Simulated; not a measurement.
# O4Sc2F2S2, r2SCAN: a self-consistent calculation at fixed positions

Program: an electronic-structure code (development build), plane waves with its own PAW datasets. The cell is a known structure type with other elements put in, then strained and with its atoms displaced. It was generated, and needn't be a real material.

## Input

Lengths are in Å, energies in eV and positions fractional. Keys for the starting density, mixing and convergence are left out.

```yaml
crystal:
  lattice:
    - [6.333278, 0.019464, -0.170146]
    - [0.015832, 5.399453, -0.103427]
    - [-1.398839, -0.084997, 4.179669]
  atoms:
    - { symbol: O, position: [0.683405, 0.024007, 0.344021] }
    - { symbol: O, position: [0.309797, 0.532635, 0.684931] }
    - { symbol: O, position: [0.308232, 0.979039, 0.653417] }
    - { symbol: O, position: [0.695276, 0.45997, 0.31547] }
    - { symbol: Sc, position: [0.294757, 0.247309, 0.146802] }
    - { symbol: Sc, position: [0.712719, 0.75368, 0.84233] }
    - { symbol: F, position: [0.882456, 0.230092, 0.777425] }
    - { symbol: F, position: [0.11408, 0.743587, 0.230626] }
    - { symbol: S, position: [0.815069, 0.247827, 0.438922] }
    - { symbol: S, position: [0.169148, 0.757779, 0.573158] }
kpoints:
  mp_grid: { grid: [3, 4, 4], shift: [0.5, 0.0, 0.5] }
magnetization:
  spin_polarized: false
scf:
  occupations: { method: fermi_dirac, width: 0.0213 }
  lower_state_search: "off"
hamiltonian:
  pseudopotentials: { kind: paw }
  xc: r2scan
basis:
  ecutwfc: 500
```

## Result

- Free energy: -9977.3700 eV per cell, -997.7370 eV per atom (its zero depends on the PAW datasets)
- Energy extrapolated to zero smearing: -9977.3604 eV per cell
- Valence electrons: 72
- k-points at the start of the run: 24
- Spin: not polarised

Electrons near each atom are the smooth valence density's integral over a sphere (radii in Å: O 0.95, Sc 1.40, F 0.96, S 1.32). The spheres may overlap, only waves up to 11 Å⁻¹ are summed, and the values aren't ionic charges.

| Atom | Electrons |
|---|---|
| O 1 | 6.04 |
| O 2 | 5.93 |
| O 3 | 6.01 |
| O 4 | 6.08 |
| Sc 5 | 9.36 |
| Sc 6 | 9.37 |
| F 7 | 7.04 |
| F 8 | 7.02 |
| S 9 | 10.22 |
| S 10 | 9.47 |

Long-wave Fourier components of the smooth valence density, as its integral over the cell times exp(-iG·r), in electrons:

| h k l | d, Å | Re | Im |
|---|---|---|---|
| 1 0 0 | 5.952 | 1.04 | 0.33 |
| 0 1 0 | 5.396 | 1.39 | -0.33 |
| 0 0 1 | 4.138 | -5.62 | 0.52 |
| 1 0 -1 | 4.124 | 0.64 | -0.72 |
| 1 -1 0 | 4.012 | -2.57 | -0.43 |
| 1 1 0 | 3.984 | 2.68 | 1.36 |
| 0 1 -1 | 3.347 | 4.33 | -1.27 |
| 1 1 -1 | 3.331 | -21.6 | -0.36 |
| 1 -1 -1 | 3.225 | 24.8 | -1.07 |
| 0 1 1 | 3.224 | -6.96 | 0.49 |
| 2 0 0 | 2.976 | -25.1 | 0.20 |
| 1 0 1 | 2.956 | -0.44 | 0.06 |
| 2 0 -1 | 2.941 | 16.2 | 1.66 |
| 0 2 0 | 2.698 | -9.90 | -1.25 |

This state isn't known to be the ground state.
